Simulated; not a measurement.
# Zn6Ge3La2, PBE with spin-orbit coupling: a self-consistent calculation at fixed positions

Program: an electronic-structure code (development build), plane waves with its own PAW datasets. The cell is strained, with displaced atoms. It was generated, and needn't be a real material.

## Input

Lengths are in Å, energies in eV and positions fractional. Keys for the starting density, mixing and convergence are left out.

```yaml
crystal:
  lattice:
    - [7.66299, 0.309568, 0.03136]
    - [-3.563401, 6.523139, 0.062646]
    - [0.016881, 0.048685, 4.101883]
  atoms:
    - { symbol: Zn, position: [0.207906, 0.031029, 0.988427] }
    - { symbol: Zn, position: [0.807785, 0.842737, 0.940168] }
    - { symbol: Zn, position: [0.016936, 0.163766, 0.968756] }
    - { symbol: Ge, position: [0.387994, 0.001844, 0.533114] }
    - { symbol: Ge, position: [0.607513, 0.664372, 0.460914] }
    - { symbol: Ge, position: [0.007765, 0.417327, 0.520076] }
    - { symbol: La, position: [0.356, 0.691559, 0.028024] }
    - { symbol: La, position: [0.638818, 0.345546, 0.014917] }
    - { symbol: Zn, position: [0.696657, 0.021588, 0.472404] }
    - { symbol: Zn, position: [0.242888, 0.261296, 0.479867] }
    - { symbol: Zn, position: [0.992082, 0.693429, 0.549389] }
kpoints:
  mp_grid: { grid: [3, 3, 5], shift: [0.5, 0.0, 0.5] }
magnetization:
  noncollinear: true
  spin_orbit: true
scf:
  occupations: { method: fermi_dirac, width: 0.0908 }
hamiltonian:
  pseudopotentials: { kind: paw_fr }
  xc: pbe
basis:
  ecutwfc: 420
```

## Result

- Free energy: -45312.4900 eV per cell, -4119.3173 eV per atom (its zero depends on the PAW datasets)
- Energy extrapolated to zero smearing: -45312.4571 eV per cell
- Valence electrons: 136
- k-points at the start of the run: 23
- Spin: spinor wavefunctions, with every site's spin moment under 0.01 μB

Electrons near each atom are the smooth valence density's integral over a sphere (radii in Å: Zn 1.40, Ge 1.40, La 1.40). The spheres may overlap, only waves up to 11 Å⁻¹ are summed, and the values aren't ionic charges.

| Atom | Electrons |
|---|---|
| Zn 1 | 11.74 |
| Zn 2 | 11.57 |
| Zn 3 | 11.74 |
| Ge 4 | 13.24 |
| Ge 5 | 13.22 |
| Ge 6 | 13.21 |
| La 7 | 8.37 |
| La 8 | 8.24 |
| Zn 9 | 11.43 |
| Zn 10 | 11.40 |
| Zn 11 | 11.43 |

Long-wave Fourier components of the smooth valence density, as its integral over the cell times exp(-iG·r), in electrons:

| h k l | d, Å | Re | Im |
|---|---|---|---|
| 1 0 0 | 6.872 | 7.60 | -2.66 |
| 0 1 0 | 6.660 | 15.9 | 0.95 |
| 1 -1 0 | 6.412 | 9.64 | 3.98 |
| 0 0 1 | 4.101 | -21.2 | 5.58 |
| 1 1 0 | 3.981 | -24.7 | -16.4 |
| 2 -1 0 | 3.822 | -13.6 | 6.88 |
| 1 -2 0 | 3.712 | 0.15 | -7.33 |
| 1 0 1 | 3.550 | 7.94 | 8.02 |
| 0 1 1 | 3.529 | 10.7 | 0.73 |
| 1 0 -1 | 3.494 | 6.73 | -9.90 |
| 1 -1 -1 | 3.463 | 14.0 | -1.70 |
| 0 1 -1 | 3.457 | 14.2 | -7.07 |
| 1 -1 1 | 3.446 | 23.1 | -4.13 |
| 2 0 0 | 3.436 | -0.41 | -6.92 |

This state isn't known to be the ground state.
